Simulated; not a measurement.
# Ta2V4, PBE with spin-orbit coupling: a self-consistent calculation at fixed positions

Program: an electronic-structure code (development build), plane waves with its own PAW datasets. The cell is strained, with displaced atoms. It was generated, and needn't be a real material.

## Input

Lengths are in Å, energies in eV and positions fractional. Keys for the starting density, mixing and convergence are left out.

```yaml
crystal:
  lattice:
    - [0.015891, 3.472115, 3.485244]
    - [3.486617, 0.001492, 3.499642]
    - [3.495152, 3.495048, -0.007043]
  atoms:
    - { symbol: Ta, position: [0.973745, 0.016713, 0.005027] }
    - { symbol: Ta, position: [0.238569, 0.231519, 0.286276] }
    - { symbol: V, position: [0.615242, 0.633895, 0.623175] }
    - { symbol: V, position: [0.144461, 0.626509, 0.624563] }
    - { symbol: V, position: [0.614693, 0.631998, 0.129446] }
    - { symbol: V, position: [0.649601, 0.120742, 0.623964] }
kpoints:
  mp_grid: { grid: [5, 5, 5], shift: [0.0, 0.0, 0.5] }
magnetization:
  noncollinear: true
  spin_orbit: true
scf:
  occupations: { method: fermi_dirac }
hamiltonian:
  pseudopotentials: { kind: paw_fr }
  xc: pbe
basis:
  ecutwfc: 420
```

## Result

- Free energy: -31559.8005 eV per cell, -5259.9668 eV per atom (its zero depends on the PAW datasets)
- Energy extrapolated to zero smearing: -31559.6993 eV per cell
- Valence electrons: 78
- k-points at the start of the run: 63
- Spin: spinor wavefunctions, with every site's spin moment under 0.01 μB

Electrons near each atom are the smooth valence density's integral over a sphere (radii in Å: Ta 1.40, V 1.40). The spheres may overlap, only waves up to 11 Å⁻¹ are summed, and the values aren't ionic charges.

| Atom | Electrons |
|---|---|
| Ta 1 | 11.31 |
| Ta 2 | 11.33 |
| V 3 | 12.87 |
| V 4 | 12.87 |
| V 5 | 12.82 |
| V 6 | 12.87 |

Long-wave Fourier components of the smooth valence density, as its integral over the cell times exp(-iG·r), in electrons:

| h k l | d, Å | Re | Im |
|---|---|---|---|
| 0 0 1 | 4.042 | -7.79 | 5.03 |
| 1 1 1 | 4.031 | -6.93 | -3.12 |
| 0 1 0 | 4.028 | -3.48 | 5.53 |
| 1 0 0 | 4.006 | -5.53 | 6.17 |
| 1 1 0 | 3.496 | 2.80 | -1.14 |
| 0 1 1 | 3.483 | -0.14 | -0.21 |
| 1 0 1 | 3.483 | 0.10 | 2.29 |
| 0 1 -1 | 2.475 | 9.73 | 0.72 |
| 1 1 2 | 2.471 | 9.75 | -3.00 |
| 1 2 1 | 2.470 | 9.95 | -0.41 |
| 1 0 -1 | 2.465 | 9.63 | 1.89 |
| 2 1 1 | 2.460 | 9.80 | 0.79 |
| 1 -1 0 | 2.454 | 9.79 | 4.76 |
| 1 1 -1 | 2.110 | 12.8 | -12.5 |

This state isn't known to be the ground state.
